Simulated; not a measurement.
# O3PbTi, HSE06: a self-consistent calculation at fixed positions

Program: an electronic-structure code (development build), plane waves with its own PAW datasets. The cell is strained, with displaced atoms. It was generated, and needn't be a real material.

## Input

Lengths are in Å, energies in eV and positions fractional. Keys for the starting density, mixing and convergence are left out.

```yaml
crystal:
  lattice:
    - [3.89535222, -0.03177481, -0.01750471]
    - [-0.03177481, 3.86601868, 0.01610008]
    - [-0.01854005, 0.01705233, 4.19433838]
  atoms:
    - { symbol: O, position: [0.49515463, 0.97727027, 0.5899483] }
    - { symbol: O, position: [0.0157837, 0.49585884, 0.62603936] }
    - { symbol: O, position: [0.5019398, 0.51764342, 0.14376558] }
    - { symbol: Pb, position: [0.02326111, 0.97815244, 0.04635335] }
    - { symbol: Ti, position: [0.46438099, 0.48531677, 0.53711544], spin: 1.0 }
kpoints:
  mp_grid: { grid: [3, 3, 3], shift: [0, 0, 0] }
magnetization:
  spin_polarized: true
scf:
  occupations: { method: fermi_dirac, width: 0.0115 }
hamiltonian:
  pseudopotentials: { kind: paw }
  xc: hse06
basis:
  ecutwfc: 420
```

## Result

The hybrid ran on the mesh above. Its free energy and density were then corrected to a 5×5×4 mesh, by adding the change that a PBE run showed between the two meshes.

- Free energy: -16114.3524 eV per cell, -3222.8705 eV per atom (its zero depends on the PAW datasets)
- Valence electrons: 44
- k-points at the start of the run: 14
- Spin: collinear, with every site's spin moment under 0.01 μB

Electrons near each atom are the smooth valence density's integral over a sphere (radii in Å: O 0.95, Pb 1.40, Ti 1.40). The spheres may overlap, only waves up to 11 Å⁻¹ are summed, and the values aren't ionic charges.

| Atom | Electrons |
|---|---|
| O 1 | 5.76 |
| O 2 | 5.77 |
| O 3 | 5.83 |
| Pb 4 | 11.75 |
| Ti 5 | 12.66 |

Long-wave Fourier components of the smooth valence density, as the integral over the cell of the density times exp(-iG·r), in electrons:

| h k l | d, Å | Re | Im |
|---|---|---|---|
| 0 0 1 | 4.194 | -4.26 | 1.68 |
| 1 0 0 | 3.895 | -4.27 | -3.85 |
| 0 1 0 | 3.865 | -4.39 | 1.64 |
| 1 0 -1 | 2.867 | 10.7 | 0.30 |
| 0 1 1 | 2.854 | 10.6 | 0.43 |
| 1 0 1 | 2.842 | 11.6 | 1.64 |
| 0 1 -1 | 2.831 | 9.44 | 2.29 |
| 1 -1 0 | 2.766 | 8.92 | 0.47 |
| 1 1 0 | 2.721 | 8.77 | 1.07 |
| 1 -1 -1 | 2.322 | 8.35 | 5.04 |
| 1 -1 1 | 2.296 | 6.44 | -10.2 |
| 1 1 -1 | 2.284 | 8.32 | 5.96 |
| 1 1 1 | 2.283 | 7.04 | -9.33 |
| 0 0 2 | 2.097 | 8.95 | -14.2 |

This state isn't known to be the ground state. A hybrid can settle in a wrong state on a partly filled d or f shell, so these values are doubtful.
